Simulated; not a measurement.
# MnNi, PBE with spin-orbit coupling: a self-consistent calculation at fixed positions

Program: an electronic-structure code (development build), plane waves with its own PAW datasets. The cell is a known structure type with other elements put in, at an estimated volume, with no exact symmetry. It was generated, and needn't be a real material.

## Input

Lengths are in Å, energies in eV and positions fractional. Keys for the starting density, mixing and convergence are left out.

```yaml
crystal:
  lattice:
    - [2.96084883, -0.0898271, -0.06068626]
    - [0.03068455, 2.97848674, 0.1010893]
    - [0.03952918, -0.03267506, 2.93577234]
  atoms:
    - { symbol: Mn, position: [0.992294956, 0.0114845, 0.007601688], spin: 3.77, spin_axis: [0.0, 0.0, 1.0] }
    - { symbol: Ni, position: [0.498301225, 0.519475217, 0.499197819], spin: 1.67, spin_axis: [0.54578, 0.0, 0.83793] }
kpoints:
  mp_grid: { grid: [6, 6, 6], shift: [0.5, 0.0, 0.5] }
magnetization:
  noncollinear: true
  spin_orbit: true
scf:
  occupations: { method: gaussian, width: 0.2431 }
hamiltonian:
  pseudopotentials: { kind: paw_fr }
  xc: pbe
basis:
  ecutwfc: 420
```

## Result

The moments were held by a constraint that the input above leaves out: spin_locking {"lock_directions": true}.

- Free energy: -9739.0099 eV per cell, -4869.5049 eV per atom (its zero depends on the PAW datasets)
- Energy extrapolated to zero smearing: -9738.9860 eV per cell
- Valence electrons: 33
- k-points at the start of the run: 216
- Spin: spinor wavefunctions
- Total spin moment of the cell: about (0.4, 0.0, 4.3) μB

Electrons near each atom are the smooth valence density's integral over a sphere (radii in Å: Mn 1.40, Ni 1.38). The spheres may overlap, only waves up to 11 Å⁻¹ are summed, and the values aren't ionic charges. The spin moments are the program's own, under a smooth weight round each atom that overlaps its neighbours', so an atom can show some of a neighbour's spin and they needn't add up to the total.

| Atom | Electrons | Spin moment (x, y, z), μB |
|---|---|---|
| Mn 1 | 14.53 | 0.00, 0.00, 3.38 |
| Ni 2 | 17.76 | 0.40, 0.00, 0.72 |

Long-wave Fourier components of the smooth valence density, as the integral over the cell of the density times exp(-iG·r), in electrons:

| h k l | d, Å | Re | Im |
|---|---|---|---|
| 0 1 0 | 2.979 | -3.16 | 0.92 |
| 1 0 0 | 2.962 | -3.25 | 0.36 |
| 0 0 1 | 2.935 | -3.25 | -0.56 |
| 1 -1 0 | 2.122 | 18.7 | 2.41 |
| 0 1 1 | 2.115 | 18.7 | -2.22 |
| 1 0 -1 | 2.091 | 18.6 | 0.81 |
| 1 1 0 | 2.079 | 18.5 | -1.38 |
| 1 0 1 | 2.079 | 18.5 | 0.17 |
| 0 1 -1 | 2.067 | 18.4 | -1.55 |
| 1 -1 -1 | 1.737 | -2.76 | -0.09 |
| 1 1 1 | 1.706 | -2.69 | 0.51 |
| 1 -1 1 | 1.703 | -2.66 | -0.78 |
| 1 1 -1 | 1.688 | -2.65 | 1.18 |
| 0 2 0 | 1.490 | 12.6 | -2.62 |
